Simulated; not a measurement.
# TlClO4, PBEsol with spin-orbit coupling: a self-consistent calculation at fixed positions

Program: an electronic-structure code (development build), plane waves with its own PAW datasets. The cell is strained, with displaced atoms. It was generated, and needn't be a real material.

## Input

Lengths are in Å, energies in eV and positions fractional. Keys for the starting density, mixing and convergence are left out.

```yaml
crystal:
  lattice:
    - [-0.001461, 3.883681, 3.875785]
    - [3.878448, -0.007934, 3.882258]
    - [3.870098, 3.881804, 0.000416]
  atoms:
    - { symbol: Tl, position: [0.478937, 0.525633, 0.504536] }
    - { symbol: Cl, position: [0.995888, 0.989529, 0.009535] }
    - { symbol: O, position: [0.130569, 0.130933, 0.129904] }
    - { symbol: O, position: [0.621585, 0.121954, 0.129299] }
    - { symbol: O, position: [0.125623, 0.133477, 0.619069] }
    - { symbol: O, position: [0.121464, 0.63031, 0.125754] }
kpoints:
  mp_grid: { grid: [4, 4, 4], shift: [0.5, 0.0, 0.0] }
magnetization:
  noncollinear: true
  spin_orbit: true
scf:
  occupations: { method: fermi_dirac }
hamiltonian:
  pseudopotentials: { kind: paw_fr }
  xc: pbesol
basis:
  ecutwfc: 420
```

## Result

- Free energy: -14622.9671 eV per cell, -2437.1612 eV per atom (its zero depends on the PAW datasets)
- Energy extrapolated to zero smearing: -14622.9659 eV per cell
- Valence electrons: 44
- k-points at the start of the run: 32
- Spin: spinor wavefunctions, with every site's spin moment under 0.01 μB

Electrons near each atom are the smooth valence density's integral over a sphere (radii in Å: Tl 1.40, Cl 1.28, O 0.95). The spheres may overlap, only waves up to 11 Å⁻¹ are summed, and the values aren't ionic charges.

| Atom | Electrons |
|---|---|
| Tl 1 | 11.06 |
| Cl 2 | 7.40 |
| O 3 | 5.42 |
| O 4 | 5.50 |
| O 5 | 5.44 |
| O 6 | 5.57 |

Long-wave Fourier components of the smooth valence density, as its integral over the cell times exp(-iG·r), in electrons:

| h k l | d, Å | Re | Im |
|---|---|---|---|
| 0 1 0 | 4.489 | 2.65 | -5.77 |
| 1 0 0 | 4.479 | 2.58 | -8.65 |
| 1 1 1 | 4.477 | 2.33 | 8.36 |
| 0 0 1 | 4.476 | 2.23 | -7.74 |
| 1 0 1 | 3.887 | 12.4 | 0.77 |
| 1 1 0 | 3.879 | 12.0 | 0.07 |
| 0 1 1 | 3.875 | 12.5 | -1.60 |
| 0 1 -1 | 2.748 | 8.64 | 0.16 |
| 1 -1 0 | 2.748 | 8.43 | 1.68 |
| 1 2 1 | 2.744 | 8.56 | -0.48 |
| 2 1 1 | 2.743 | 8.71 | 0.97 |
| 1 1 2 | 2.741 | 8.72 | -0.27 |
| 1 0 -1 | 2.739 | 8.60 | 1.29 |
| 1 -1 1 | 2.346 | -8.34 | 3.25 |

This state isn't known to be the ground state.
